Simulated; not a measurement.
# Ge6Mn6Ni12, r2SCAN: a self-consistent calculation at fixed positions

Program: an electronic-structure code (development build), plane waves with its own PAW datasets. The cell is a slab in vacuum. It was generated, and needn't be a real material.

## Input

Lengths are in Å, energies in eV and positions fractional. Keys for the starting density, mixing and convergence are left out.

```yaml
crystal:
  lattice:
    - [5.788202, 0.0, 0.0]
    - [0.260522, -4.124782, 0.0]
    - [0.0, 0.0, 23.626966]
  atoms:
    - { symbol: Ge, position: [0.805944, 0.231444, 0.044501] }
    - { symbol: Ge, position: [0.240206, 0.732434, 0.140382] }
    - { symbol: Ge, position: [0.716267, 0.212279, 0.214679] }
    - { symbol: Ge, position: [0.212791, 0.694643, 0.299077] }
    - { symbol: Ge, position: [0.712903, 0.13807, 0.401212] }
    - { symbol: Ge, position: [0.165415, 0.629095, 0.488766] }
    - { symbol: Mn, position: [0.207527, 0.211929, 0.043534] }
    - { symbol: Mn, position: [0.699384, 0.760153, 0.132347] }
    - { symbol: Mn, position: [0.179422, 0.189767, 0.212545] }
    - { symbol: Mn, position: [0.752895, 0.653286, 0.302062] }
    - { symbol: Mn, position: [0.204531, 0.140809, 0.392641] }
    - { symbol: Mn, position: [0.678275, 0.614539, 0.478658] }
    - { symbol: Ni, position: [0.49377, 0.743482, 0.032356] }
    - { symbol: Ni, position: [0.963838, 0.22412, 0.137731] }
    - { symbol: Ni, position: [0.51098, 0.638994, 0.219499] }
    - { symbol: Ni, position: [0.970369, 0.143025, 0.311082] }
    - { symbol: Ni, position: [0.433312, 0.608394, 0.402633] }
    - { symbol: Ni, position: [0.980316, 0.141422, 0.481293] }
    - { symbol: Ni, position: [0.988117, 0.70238, 0.059985] }
    - { symbol: Ni, position: [0.449187, 0.29424, 0.123116] }
    - { symbol: Ni, position: [0.948126, 0.72893, 0.227775] }
    - { symbol: Ni, position: [0.446376, 0.112942, 0.311765] }
    - { symbol: Ni, position: [0.963897, 0.58722, 0.403148] }
    - { symbol: Ni, position: [0.413618, 0.137959, 0.480744] }
kpoints:
  mp_grid: { grid: [3, 5, 1], shift: [0.0, 0.0, 0.0] }
magnetization:
  spin_polarized: false
scf:
  occupations: { method: fermi_dirac }
  lower_state_search: "off"
hamiltonian:
  pseudopotentials: { kind: paw }
  xc: r2scan
basis:
  ecutwfc: 500
```

## Result

- Free energy: -119369.5031 eV per cell, -4973.7293 eV per atom (its zero depends on the PAW datasets)
- Energy extrapolated to zero smearing: -119368.7628 eV per cell
- Valence electrons: 390
- k-points at the start of the run: 8
- Spin: not polarised

Electrons near each atom are the smooth valence density's integral over a sphere (radii in Å: Ge 1.40, Mn 1.40, Ni 1.38). The spheres may overlap, only waves up to 11 Å⁻¹ are summed, and the values aren't ionic charges.

| Atom | Electrons |
|---|---|
| Ge 1 | 13.15 |
| Ge 2 | 13.35 |
| Ge 3 | 13.52 |
| Ge 4 | 13.28 |
| Ge 5 | 13.16 |
| Ge 6 | 13.18 |
| Mn 7 | 14.49 |
| Mn 8 | 14.66 |
| Mn 9 | 14.73 |
| Mn 10 | 14.80 |
| Mn 11 | 14.83 |
| Mn 12 | 14.41 |
| Ni 13 | 17.26 |
| Ni 14 | 18.14 |
| Ni 15 | 18.22 |
| Ni 16 | 18.00 |
| Ni 17 | 17.84 |
| Ni 18 | 17.83 |
| Ni 19 | 17.92 |
| Ni 20 | 17.94 |
| Ni 21 | 18.29 |
| Ni 22 | 17.76 |
| Ni 23 | 17.98 |
| Ni 24 | 17.71 |

Long-wave Fourier components of the smooth valence density, as the integral over the cell of the density times exp(-iG·r), in electrons:

| h k l | d, Å | Re | Im |
|---|---|---|---|
| 0 0 1 | 23.627 | -21.3 | -235 |
| 0 0 2 | 11.813 | 21.6 | -4.99 |
| 0 0 3 | 7.876 | -28.5 | -79.7 |
| 0 0 4 | 5.907 | 22.9 | 3.18 |
| 1 0 0 | 5.777 | 15.5 | -5.38 |
| 1 0 1 | 5.611 | -0.19 | -3.01 |
| 1 0 -1 | 5.611 | -3.79 | 18.3 |
| 1 0 2 | 5.189 | 3.35 | -12.2 |
| 1 0 -2 | 5.189 | -6.57 | -9.38 |
| 0 0 5 | 4.725 | -20.3 | -55.6 |
| 1 0 3 | 4.658 | -8.26 | -2.62 |
| 1 0 -3 | 4.658 | 7.79 | 1.48 |
| 1 0 4 | 4.130 | -0.85 | -5.73 |
| 1 0 -4 | 4.130 | 5.71 | 12.3 |

This state isn't known to be the ground state. Spin polarisation was switched off, and a magnetic state may lie much lower.
